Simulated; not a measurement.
# Cs2Cl6RePb, a composed functional: a self-consistent calculation at fixed positions

Program: an electronic-structure code (development build), plane waves with its own PAW datasets. The cell is a crystal's, with a point defect. It was generated, and needn't be a real material.

## Input

Lengths are in Å, energies in eV and positions fractional. Keys for the starting density, mixing and convergence are left out.

```yaml
crystal:
  lattice:
    - [-0.030771, 5.342242, 5.435429]
    - [5.200076, 0.151667, 5.252991]
    - [5.488468, 5.448197, -0.136725]
  atoms:
    - { symbol: Cs, position: [0.235766, 0.240651, 0.248728] }
    - { symbol: Cs, position: [0.779474, 0.72763, 0.766338] }
    - { symbol: Cl, position: [0.795981, 0.222294, 0.22343] }
    - { symbol: Cl, position: [0.211887, 0.782231, 0.246603] }
    - { symbol: Cl, position: [0.196191, 0.768678, 0.783568] }
    - { symbol: Cl, position: [0.769851, 0.232144, 0.756084] }
    - { symbol: Cl, position: [0.216642, 0.215325, 0.782105] }
    - { symbol: Cl, position: [0.763798, 0.773842, 0.226102] }
    - { symbol: Re, position: [0.992409, 0.035548, 0.975317] }
    - { symbol: Pb, position: [0.623039, 0.391931, 0.5208] }
kpoints:
  mp_grid: { grid: [3, 3, 3], shift: [0.5, 0.5, 0.0] }
magnetization:
  spin_polarized: false
scf:
  occupations: { method: fermi_dirac, width: 0.0324 }
  lower_state_search: "off"
hamiltonian:
  pseudopotentials: { kind: paw }
  xc:
    exchange: { pbe: { weight: 1.0, kappa: 1.219, mu: 0.2197 } }
    correlation: { pbe: { weight: 1.0, beta: 0.0683 } }
basis:
  ecutwfc: 420
```

## Result

- Free energy: -40644.6478 eV per cell, -4064.4648 eV per atom (its zero depends on the PAW datasets)
- Energy extrapolated to zero smearing: -40644.6287 eV per cell
- Valence electrons: 89
- k-points at the start of the run: 14
- Spin: not polarised

Electrons near each atom are the smooth valence density's integral over a sphere (radii in Å: Cs 1.40, Cl 1.28, Re 1.40, Pb 1.40). The spheres may overlap, only waves up to 11 Å⁻¹ are summed, and the values aren't ionic charges.

| Atom | Electrons |
|---|---|
| Cs 1 | 6.70 |
| Cs 2 | 6.70 |
| Cl 3 | 6.34 |
| Cl 4 | 6.20 |
| Cl 5 | 6.25 |
| Cl 6 | 6.62 |
| Cl 7 | 6.39 |
| Cl 8 | 6.22 |
| Re 9 | 13.69 |
| Pb 10 | 12.25 |

Long-wave Fourier components of the smooth valence density, as its integral over the cell times exp(-iG·r), in electrons:

| h k l | d, Å | Re | Im |
|---|---|---|---|
| 0 0 1 | 6.395 | 6.60 | 3.20 |
| 1 0 0 | 6.227 | 13.9 | 8.78 |
| 1 1 1 | 6.185 | 2.17 | 2.35 |
| 0 1 0 | 5.953 | 8.56 | -9.72 |
| 1 1 0 | 5.405 | 22.8 | -4.09 |
| 0 1 1 | 5.348 | 21.3 | 3.69 |
| 1 0 1 | 5.314 | 18.4 | -5.09 |
| 1 0 -1 | 3.920 | 18.8 | -7.28 |
| 1 1 2 | 3.865 | 18.4 | -1.79 |
| 2 1 1 | 3.810 | 14.6 | -8.96 |
| 0 1 -1 | 3.769 | 15.6 | 4.35 |
| 1 2 1 | 3.693 | 17.5 | 0.62 |
| 1 -1 0 | 3.681 | 11.2 | -8.04 |
| 0 1 2 | 3.322 | -2.46 | -2.50 |

This state isn't known to be the ground state.
